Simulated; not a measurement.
# Ru2Ce2Si2, PBE: a self-consistent calculation at fixed positions

Program: an electronic-structure code (development build), plane waves with its own PAW datasets. The cell matches entry 1536468 of the Crystallography Open Database, at 1.010 times its volume per atom.

## Input

Lengths are in Å, energies in eV and positions fractional. Keys for the starting density, mixing and convergence are left out.

```yaml
crystal:
  lattice:
    - [4.21044604, 0.0, 0.0]
    - [0.0, 4.21044604, 0.0]
    - [0.0, 0.0, 6.91608649]
  atoms:
    - { symbol: Ru, position: [0.75, 0.25, 0.0], spin: 2, spin_axis: [0.44721, 0.0, 0.89443] }
    - { symbol: Ru, position: [0.25, 0.75, 0.0], spin: 2, spin_axis: [0.44721, 0.0, -0.89443] }
    - { symbol: Ce, position: [0.25, 0.25, 0.676], spin: 1, spin_axis: [0.44721, 0.0, 0.89443] }
    - { symbol: Ce, position: [0.75, 0.75, 0.324], spin: 1, spin_axis: [0.44721, 0.0, -0.89443] }
    - { symbol: Si, position: [0.25, 0.25, 0.173] }
    - { symbol: Si, position: [0.75, 0.75, 0.827] }
kpoints:
  mp_grid: { grid: [4, 4, 3], shift: [0.5, 0.5, 0.0] }
magnetization:
  noncollinear: true
  spin_orbit: false
scf:
  occupations: { method: fermi_dirac }
hamiltonian:
  pseudopotentials: { kind: paw }
  xc: pbe
basis:
  ecutwfc: 420
```

## Result

- Free energy: -26184.7991 eV per cell, -4364.1332 eV per atom (its zero depends on the PAW datasets)
- Energy extrapolated to zero smearing: -26184.6148 eV per cell
- Valence electrons: 64
- k-points at the start of the run: 8
- Spin: spinor wavefunctions
- Total spin moment of the cell: about (1.7, 0.0, 0.0) μB

Electrons near each atom are the smooth valence density's integral over a sphere (radii in Å: Ru 1.40, Ce 1.40, Si 1.40). The spheres may overlap, only waves up to 11 Å⁻¹ are summed, and the values aren't ionic charges. The spin moments are the program's own, under a smooth weight round each atom that overlaps its neighbours', so an atom can show some of a neighbour's spin and they needn't add up to the total.

| Atom | Electrons | Spin moment (x, y, z), μB |
|---|---|---|
| Ru 1 | 15.45 | -0.03, 0.00, 0.00 |
| Ru 2 | 15.45 | -0.03, 0.00, 0.00 |
| Ce 3 | 9.36 | 0.63, 0.00, 0.00 |
| Ce 4 | 9.36 | 0.63, 0.00, 0.00 |
| Si 5 | 3.79 | 0.00, 0.00, 0.00 |
| Si 6 | 3.79 | 0.00, 0.00, 0.00 |

Long-wave Fourier components of the smooth valence density, as its integral over the cell times exp(-iG·r), in electrons:

| h k l | d, Å | Re | Im |
|---|---|---|---|
| 0 0 1 | 6.916 | 23.2 | 0.00 |
| 0 1 1 | 3.596 | 7.71 | 0.00 |
| 0 1 -1 | 3.596 | -7.71 | 0.00 |
| 1 0 1 | 3.596 | 7.71 | 0.00 |
| 1 0 -1 | 3.596 | -7.71 | 0.00 |
| 0 0 2 | 3.458 | 12.9 | 0.00 |
| 1 1 0 | 2.977 | 8.11 | 0.00 |
| 1 -1 0 | 2.977 | -8.11 | 0.00 |
| 1 1 1 | 2.735 | 20.4 | 0.00 |
| 1 1 -1 | 2.735 | 20.4 | 0.00 |
| 1 -1 1 | 2.735 | -20.4 | 0.00 |
| 1 -1 -1 | 2.735 | -20.4 | 0.00 |
| 0 1 2 | 2.672 | -6.96 | 0.00 |
| 0 1 -2 | 2.672 | 6.96 | 0.00 |

This state isn't known to be the ground state. An open f shell has many self-consistent states, and a run often ends in a higher one.
